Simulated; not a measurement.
# NaOCNMnCl2, PBE: a self-consistent calculation at fixed positions

Program: an electronic-structure code (development build), plane waves with its own PAW datasets. The cell is a stack of two films. It was generated, and needn't be a real material.

## Input

Lengths are in Å, energies in eV and positions fractional. Keys for the starting density, mixing and convergence are left out.

```yaml
crystal:
  lattice:
    - [5.588749, 0.001864, 0.091756]
    - [-1.091308, -3.46919, -0.036029]
    - [0.106751, 0.035602, 6.610744]
  atoms:
    - { symbol: Na, position: [0.43413, 0.345661, 0.306667] }
    - { symbol: O, position: [0.724697, 0.487827, 0.095955] }
    - { symbol: C, position: [0.951422, 0.628305, 0.120027] }
    - { symbol: "N", position: [0.21416, 0.771393, 0.149255] }
    - { symbol: Mn, position: [0.43919, 0.526335, 0.684291], spin: 4.5 }
    - { symbol: Cl, position: [0.179895, 0.927216, 0.802842] }
    - { symbol: Cl, position: [0.729349, 0.165937, 0.552083] }
kpoints:
  mp_grid: { grid: [4, 5, 3], shift: [0.5, 0.5, 0.0] }
magnetization:
  spin_polarized: true
scf:
  occupations: { method: fermi_dirac }
hamiltonian:
  pseudopotentials: { kind: paw }
  xc: pbe
basis:
  ecutwfc: 420
```

## Result

- Free energy: -8746.7440 eV per cell, -1249.5349 eV per atom (its zero depends on the PAW datasets)
- Energy extrapolated to zero smearing: -8746.7391 eV per cell
- Valence electrons: 53
- k-points at the start of the run: 30
- Spin: collinear
- Total spin moment of the cell: about 5.0 μB

Electrons near each atom are the smooth valence density's integral over a sphere (radii in Å: Na 1.40, O 0.95, C 1.06, N 1.02, Mn 1.40, Cl 1.28). The spheres may overlap, only waves up to 11 Å⁻¹ are summed, and the values aren't ionic charges. The spin moments are the program's own, from other spheres that don't overlap.

| Atom | Electrons | Spin moment, μB |
|---|---|---|
| Na 1 | 8.56 | 0.01 |
| O 2 | 5.93 | 0.01 |
| C 3 | 4.76 | 0.00 |
| N 4 | 4.85 | 0.03 |
| Mn 5 | 13.93 | 4.15 |
| Cl 6 | 6.28 | 0.12 |
| Cl 7 | 6.24 | 0.07 |

Long-wave Fourier components of the smooth valence density, as its integral over the cell times exp(-iG·r), in electrons:

| h k l | d, Å | Re | Im |
|---|---|---|---|
| 0 0 1 | 6.608 | -2.15 | 3.04 |
| 1 0 0 | 5.329 | -14.3 | -5.60 |
| 1 0 1 | 4.206 | 14.0 | -5.06 |
| 1 0 -1 | 4.093 | 5.76 | 3.27 |
| 0 1 0 | 3.469 | -14.8 | -0.72 |
| 1 -1 0 | 3.413 | 7.20 | -8.73 |
| 0 0 2 | 3.304 | -12.0 | -13.8 |
| 0 1 -1 | 3.085 | 3.84 | 6.51 |
| 1 -1 1 | 3.068 | -14.8 | -4.40 |
| 0 1 1 | 3.058 | -3.33 | 8.51 |
| 1 -1 -1 | 2.998 | 5.37 | -13.5 |
| 1 0 2 | 2.844 | 13.1 | 14.2 |
| 1 0 -2 | 2.774 | 4.84 | 9.52 |
| 2 0 0 | 2.664 | 1.38 | 6.61 |

This state isn't known to be the ground state.
